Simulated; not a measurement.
# Mn4P4Li4, PBEsol: a self-consistent calculation at fixed positions

Program: an electronic-structure code (development build), plane waves with its own PAW datasets. The cell is a crystal's, with a point defect. It was generated, and needn't be a real material.

## Input

Lengths are in Å, energies in eV and positions fractional. Keys for the starting density, mixing and convergence are left out.

```yaml
crystal:
  lattice:
    - [4.117882, 0.042906, -5.947967]
    - [0.027401, 4.140227, -0.010757]
    - [4.073433, 0.011896, 5.917128]
  atoms:
    - { symbol: Mn, position: [0.003435, 0.988173, 0.994412] }
    - { symbol: P, position: [0.500152, 0.003623, 0.509507] }
    - { symbol: Mn, position: [0.249303, 0.500833, 0.245451] }
    - { symbol: Mn, position: [0.749885, 0.496104, 0.762568] }
    - { symbol: P, position: [0.104203, 0.487483, 0.870796] }
    - { symbol: P, position: [0.618688, 0.48195, 0.393008] }
    - { symbol: Mn, position: [0.140849, 0.016201, 0.372977] }
    - { symbol: P, position: [0.636422, 0.998326, 0.876998] }
    - { symbol: Li, position: [0.239426, 0.995745, 0.749415] }
    - { symbol: Li, position: [0.74477, 0.003895, 0.248424] }
    - { symbol: Li, position: [0.993565, 0.50349, 0.490625] }
    - { symbol: Li, position: [0.502919, 0.504967, 0.003075] }
kpoints:
  mp_grid: { grid: [3, 4, 3], shift: [0.0, 0.5, 0.0] }
magnetization:
  spin_polarized: false
scf:
  occupations: { method: fermi_dirac }
  lower_state_search: "off"
hamiltonian:
  pseudopotentials: { kind: paw }
  xc: pbesol
total_charge: 2
basis:
  ecutwfc: 420
```

## Result

- Free energy: -19258.6015 eV per cell, -1604.8835 eV per atom (its zero depends on the PAW datasets)
- Energy extrapolated to zero smearing: -19258.3278 eV per cell
- Valence electrons: 90
- k-points at the start of the run: 18
- Spin: not polarised

Electrons near each atom are the smooth valence density's integral over a sphere (radii in Å: Mn 1.40, P 1.39, Li 1.40). The spheres may overlap, only waves up to 11 Å⁻¹ are summed, and the values aren't ionic charges.

| Atom | Electrons |
|---|---|
| Mn 1 | 14.25 |
| P 2 | 4.28 |
| Mn 3 | 14.20 |
| Mn 4 | 14.31 |
| P 5 | 4.47 |
| P 6 | 4.39 |
| Mn 7 | 14.32 |
| P 8 | 4.45 |
| Li 9 | 2.68 |
| Li 10 | 2.67 |
| Li 11 | 2.72 |
| Li 12 | 2.65 |

Long-wave Fourier components of the smooth valence density, as its integral over the cell times exp(-iG·r), in electrons:

| h k l | d, Å | Re | Im |
|---|---|---|---|
| 1 0 0 | 6.764 | 16.3 | -7.45 |
| 0 0 1 | 6.717 | 4.21 | -6.12 |
| 1 0 -1 | 5.932 | 36.8 | 9.67 |
| 0 1 0 | 4.140 | -0.19 | -1.07 |
| 1 0 1 | 4.095 | -18.5 | 2.20 |
| 2 0 -1 | 3.572 | 15.6 | 3.42 |
| 1 1 0 | 3.553 | 14.0 | -7.29 |
| 1 0 -2 | 3.551 | 3.55 | -6.39 |
| 0 1 1 | 3.537 | 1.22 | -4.22 |
| 0 1 -1 | 3.512 | 2.56 | 7.82 |
| 1 -1 0 | 3.509 | 14.8 | -7.63 |
| 1 1 -1 | 3.403 | -7.31 | 16.5 |
| 1 -1 -1 | 3.387 | -8.78 | 15.8 |
| 2 0 0 | 3.382 | -10.8 | -18.1 |

This state isn't known to be the ground state.
